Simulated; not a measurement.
# Cd4, a composed functional: a self-consistent calculation at fixed positions

Program: an electronic-structure code (development build), plane waves with its own PAW datasets. The cell is a known structure type with other elements put in, then strained and with its atoms displaced. It was generated, and needn't be a real material.

## Input

Lengths are in Å, energies in eV and positions fractional. Keys for the starting density, mixing and convergence are left out.

```yaml
crystal:
  lattice:
    - [5.730638, -0.126118, -0.137284]
    - [-0.126118, 5.742468, 0.005871]
    - [-0.137284, 0.005871, 5.478849]
  atoms:
    - { symbol: Cd, position: [0.98895, 0.941341, 0.017734] }
    - { symbol: Cd, position: [0.5067, 0.058606, 0.403898] }
    - { symbol: Cd, position: [0.060819, 0.427347, 0.452511] }
    - { symbol: Cd, position: [0.489761, 0.475082, 0.035237] }
kpoints:
  mp_grid: { grid: [2, 2, 3], shift: [0, 0, 0] }
magnetization:
  spin_polarized: false
scf:
  occupations: { method: fermi_dirac, width: 0.014 }
hamiltonian:
  pseudopotentials: { kind: paw }
  xc:
    exchange: pbe
    correlation: pbe
    exx: { coeff: 0.32, omega: 0.304 }
basis:
  ecutwfc: 420
```

## Result

The hybrid ran on the mesh above. Its free energy and density were then corrected to a 3×3×4 mesh, by adding the change that a PBE run showed between the two meshes.

- Free energy: -33034.2349 eV per cell, -8258.5587 eV per atom (its zero depends on the PAW datasets)
- Valence electrons: 80
- k-points at the start of the run: 8
- Spin: not polarised

Electrons near each atom are the smooth valence density's integral over a sphere (radii in Å: Cd 1.40). The spheres may overlap, only waves up to 11 Å⁻¹ are summed, and the values aren't ionic charges.

| Atom | Electrons |
|---|---|
| Cd 1 | 18.56 |
| Cd 2 | 18.58 |
| Cd 3 | 18.57 |
| Cd 4 | 18.57 |

Long-wave Fourier components of the smooth valence density, as its integral over the cell times exp(-iG·r), in electrons:

| h k l | d, Å | Re | Im |
|---|---|---|---|
| 0 1 0 | 5.738 | -0.34 | -10.5 |
| 1 0 0 | 5.721 | -1.26 | -5.75 |
| 0 0 1 | 5.474 | 3.32 | -20.8 |
| 1 -1 0 | 4.144 | 5.37 | 0.59 |
| 1 0 -1 | 4.056 | 0.72 | -1.17 |
| 1 1 0 | 3.966 | -0.52 | 15.2 |
| 0 1 1 | 3.962 | -4.32 | 12.1 |
| 0 1 -1 | 3.960 | 6.00 | 16.9 |
| 1 0 1 | 3.862 | -2.16 | 11.3 |
| 1 -1 -1 | 3.362 | 48.5 | -17.9 |
| 1 1 -1 | 3.264 | 46.3 | -1.71 |
| 1 -1 1 | 3.248 | 47.1 | -5.96 |
| 1 1 1 | 3.161 | 53.8 | 12.2 |
| 0 2 0 | 2.869 | 39.8 | 14.4 |

This state isn't known to be the ground state.
